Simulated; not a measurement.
# Mn4LuNSnCa3, r2SCAN: a self-consistent calculation at fixed positions

Program: an electronic-structure code (development build), plane waves with its own PAW datasets. The cell is a stack of two films. It was generated, and needn't be a real material.

## Input

Lengths are in Å, energies in eV and positions fractional. Keys for the starting density, mixing and convergence are left out.

```yaml
crystal:
  lattice:
    - [4.856958, 0.022322, -0.029889]
    - [0.406062, 4.780731, 0.049323]
    - [-0.055374, 0.09638, 8.952679]
  atoms:
    - { symbol: Mn, position: [0.482935, 0.449509, 0.105584] }
    - { symbol: Mn, position: [0.240652, 0.803455, 0.304097] }
    - { symbol: Mn, position: [0.993844, 0.36672, 0.234335] }
    - { symbol: Mn, position: [0.221612, 0.008254, 0.033429] }
    - { symbol: Lu, position: [0.732149, 0.89172, 0.181484] }
    - { symbol: "N", position: [0.38102, 0.039774, 0.503711] }
    - { symbol: Sn, position: [0.868538, 0.545409, 0.802269] }
    - { symbol: Ca, position: [0.379332, 0.534164, 0.804999] }
    - { symbol: Ca, position: [0.868097, 0.045466, 0.802251] }
    - { symbol: Ca, position: [0.882153, 0.536887, 0.498509] }
kpoints:
  mp_grid: { grid: [4, 4, 2], shift: [0.0, 0.5, 0.5] }
magnetization:
  spin_polarized: false
scf:
  occupations: { method: fermi_dirac }
  lower_state_search: "off"
hamiltonian:
  pseudopotentials: { kind: paw }
  xc: r2scan
basis:
  ecutwfc: 500
```

## Result

- Free energy: -42230.4070 eV per cell, -4223.0407 eV per atom (its zero depends on the PAW datasets)
- Energy extrapolated to zero smearing: -42230.1487 eV per cell
- Valence electrons: 134
- k-points at the start of the run: 16
- Spin: not polarised

Electrons near each atom are the smooth valence density's integral over a sphere (radii in Å: Mn 1.40, Lu 1.40, N 1.02, Sn 1.40, Ca 1.40). The spheres may overlap, only waves up to 11 Å⁻¹ are summed, and the values aren't ionic charges.

| Atom | Electrons |
|---|---|
| Mn 1 | 14.37 |
| Mn 2 | 14.44 |
| Mn 3 | 14.41 |
| Mn 4 | 14.38 |
| Lu 5 | 23.14 |
| N 6 | 4.33 |
| Sn 7 | 13.01 |
| Ca 8 | 8.97 |
| Ca 9 | 9.02 |
| Ca 10 | 8.57 |

Long-wave Fourier components of the smooth valence density, as its integral over the cell times exp(-iG·r), in electrons:

| h k l | d, Å | Re | Im |
|---|---|---|---|
| 0 0 1 | 8.951 | 28.2 | -31.5 |
| 1 0 0 | 4.837 | 10.3 | 5.29 |
| 0 1 0 | 4.778 | -1.31 | 14.4 |
| 0 0 2 | 4.475 | -29.5 | -11.8 |
| 1 0 -1 | 4.281 | -3.80 | -2.28 |
| 0 1 1 | 4.253 | 15.2 | -17.5 |
| 1 0 1 | 4.231 | -11.2 | 2.72 |
| 0 1 -1 | 4.178 | -2.01 | 11.7 |
| 1 1 0 | 3.562 | -3.97 | -8.56 |
| 1 1 1 | 3.316 | 8.60 | 8.38 |
| 1 0 -2 | 3.308 | -24.7 | -31.1 |
| 1 1 -1 | 3.303 | 9.89 | -1.17 |
| 0 1 2 | 3.302 | 3.00 | -17.3 |
| 1 0 2 | 3.262 | -3.05 | -4.52 |

This state isn't known to be the ground state.
